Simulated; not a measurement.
# BiNaF6, PBE: a self-consistent calculation at fixed positions

Program: an electronic-structure code (development build), plane waves with its own PAW datasets. The cell is strained, with displaced atoms. It was generated, and needn't be a real material.

## Input

Lengths are in Å, energies in eV and positions fractional. Keys for the starting density, mixing and convergence are left out.

```yaml
crystal:
  lattice:
    - [5.397344, 0.016455, 0.009284]
    - [-2.684421, 4.689783, 0.000294]
    - [-0.000921, -3.126736, 4.971086]
  atoms:
    - { symbol: Bi, position: [0.956843, 0.960891, 0.990302] }
    - { symbol: Na, position: [0.525564, 0.9969, 0.506113] }
    - { symbol: F, position: [0.40297, 0.228219, 0.239189] }
    - { symbol: F, position: [0.033419, 0.446903, 0.242232] }
    - { symbol: F, position: [0.824965, 0.834995, 0.234239] }
    - { symbol: F, position: [0.597008, 0.779033, 0.74677] }
    - { symbol: F, position: [0.950393, 0.559628, 0.749837] }
    - { symbol: F, position: [0.191566, 0.181062, 0.788628] }
kpoints:
  mp_grid: { grid: [4, 5, 4], shift: [0.5, 0.0, 0.5] }
magnetization:
  spin_polarized: false
scf:
  occupations: { method: fermi_dirac }
  lower_state_search: "off"
hamiltonian:
  pseudopotentials: { kind: paw }
  xc: pbe
basis:
  ecutwfc: 420
```

## Result

- Free energy: -18732.5453 eV per cell, -2341.5682 eV per atom (its zero depends on the PAW datasets)
- Energy extrapolated to zero smearing: -18732.5453 eV per cell
- Valence electrons: 66
- k-points at the start of the run: 40
- Spin: not polarised

Electrons near each atom are the smooth valence density's integral over a sphere (radii in Å: Bi 1.40, Na 1.40, F 0.96). The spheres may overlap, only waves up to 11 Å⁻¹ are summed, and the values aren't ionic charges.

| Atom | Electrons |
|---|---|
| Bi 1 | 13.49 |
| Na 2 | 8.18 |
| F 3 | 6.63 |
| F 4 | 6.64 |
| F 5 | 6.76 |
| F 6 | 6.74 |
| F 7 | 6.72 |
| F 8 | 6.66 |

Long-wave Fourier components of the smooth valence density, as the integral over the cell of the density times exp(-iG·r), in electrons:

| h k l | d, Å | Re | Im |
|---|---|---|---|
| 0 0 1 | 4.974 | 6.16 | 0.77 |
| 1 0 0 | 4.481 | 9.68 | 4.22 |
| 0 1 -1 | 4.478 | 9.40 | 0.14 |
| 1 -1 0 | 4.452 | 10.8 | 0.94 |
| 0 1 0 | 3.979 | 12.8 | 2.27 |
| 1 0 -1 | 3.965 | 16.7 | 0.66 |
| 1 -1 1 | 3.961 | 15.5 | -1.00 |
| 1 0 1 | 2.926 | 15.0 | -0.59 |
| 0 1 -2 | 2.919 | 15.2 | 0.22 |
| 1 -1 -1 | 2.912 | 18.5 | -1.62 |
| 1 1 -1 | 2.716 | -3.29 | 3.21 |
| 1 -2 1 | 2.702 | 0.18 | -3.13 |
| 2 -1 0 | 2.699 | 0.73 | -1.30 |
| 0 1 1 | 2.522 | -4.17 | 0.71 |

This state isn't known to be the ground state.
